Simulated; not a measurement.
# Y4Na4O8, r2SCAN: a self-consistent calculation at fixed positions

Program: an electronic-structure code (development build), plane waves with its own PAW datasets. The cell is strained, with displaced atoms. It was generated, and needn't be a real material.

## Input

Lengths are in Å, energies in eV and positions fractional. Keys for the starting density, mixing and convergence are left out.

```yaml
crystal:
  lattice:
    - [-0.071581, 6.716803, 3.359342]
    - [5.016387, -0.001986, 3.362477]
    - [5.164216, 0.005523, -3.371063]
  atoms:
    - { symbol: "Y", position: [0.614204, 0.682692, 0.055515] }
    - { symbol: "Y", position: [0.373331, 0.319273, 0.913687] }
    - { symbol: Na, position: [0.126477, 0.424348, 0.337878] }
    - { symbol: Na, position: [0.856954, 0.551708, 0.701186] }
    - { symbol: "Y", position: [0.105461, 0.951274, 0.794088] }
    - { symbol: "Y", position: [0.908906, 0.058622, 0.166605] }
    - { symbol: O, position: [0.634005, 0.942019, 0.258512] }
    - { symbol: O, position: [0.636712, 0.431961, 0.838561] }
    - { symbol: O, position: [0.358203, 0.06153, 0.718452] }
    - { symbol: O, position: [0.374251, 0.571004, 0.126112] }
    - { symbol: Na, position: [0.644767, 0.202262, 0.577325] }
    - { symbol: Na, position: [0.359779, 0.827344, 0.431529] }
    - { symbol: O, position: [0.154827, 0.162354, 0.059727] }
    - { symbol: O, position: [0.106045, 0.704426, 0.545484] }
    - { symbol: O, position: [0.884535, 0.833533, 0.929592] }
    - { symbol: O, position: [0.85155, 0.299661, 0.40458] }
kpoints:
  mp_grid: { grid: [3, 4, 4], shift: [0.0, 0.5, 0.0] }
magnetization:
  spin_polarized: false
scf:
  occupations: { method: fermi_dirac, width: 0.1176 }
  lower_state_search: "off"
hamiltonian:
  pseudopotentials: { kind: paw }
  xc: r2scan
basis:
  ecutwfc: 500
```

## Result

- Free energy: -25968.3334 eV per cell, -1623.0208 eV per atom (its zero depends on the PAW datasets)
- Energy extrapolated to zero smearing: -25968.3334 eV per cell
- Valence electrons: 128
- k-points at the start of the run: 24
- Spin: not polarised

Electrons near each atom are the smooth valence density's integral over a sphere (radii in Å: Y 1.40, Na 1.40, O 0.95). The spheres may overlap, only waves up to 11 Å⁻¹ are summed, and the values aren't ionic charges.

| Atom | Electrons |
|---|---|
| Y 1 | 8.97 |
| Y 2 | 8.92 |
| Na 3 | 8.39 |
| Na 4 | 8.43 |
| Y 5 | 8.98 |
| Y 6 | 8.95 |
| O 7 | 5.64 |
| O 8 | 5.71 |
| O 9 | 5.72 |
| O 10 | 5.71 |
| Na 11 | 8.48 |
| Na 12 | 8.44 |
| O 13 | 5.71 |
| O 14 | 5.68 |
| O 15 | 5.70 |
| O 16 | 5.69 |

Long-wave Fourier components of the smooth valence density, as the integral over the cell of the density times exp(-iG·r), in electrons:

| h k l | d, Å | Re | Im |
|---|---|---|---|
| 1 0 0 | 6.721 | 2.41 | -0.17 |
| 0 0 1 | 5.233 | 6.02 | 2.74 |
| 1 0 -1 | 5.224 | -4.76 | 1.46 |
| 0 1 0 | 5.139 | 2.83 | -1.94 |
| 1 1 0 | 5.133 | 6.10 | -3.46 |
| 0 1 1 | 5.089 | 2.81 | -0.30 |
| 1 1 1 | 4.058 | -1.39 | 0.21 |
| 1 -1 -1 | 4.056 | 1.92 | 0.16 |
| 1 0 1 | 3.521 | -6.10 | -0.13 |
| 2 0 -1 | 3.513 | 7.39 | 4.91 |
| 1 -1 0 | 3.491 | 1.05 | -3.43 |
| 2 1 0 | 3.486 | -0.32 | 5.84 |
| 1 1 -1 | 3.367 | 1.52 | -0.75 |
| 2 0 0 | 3.360 | -4.07 | -0.19 |

This state isn't known to be the ground state.
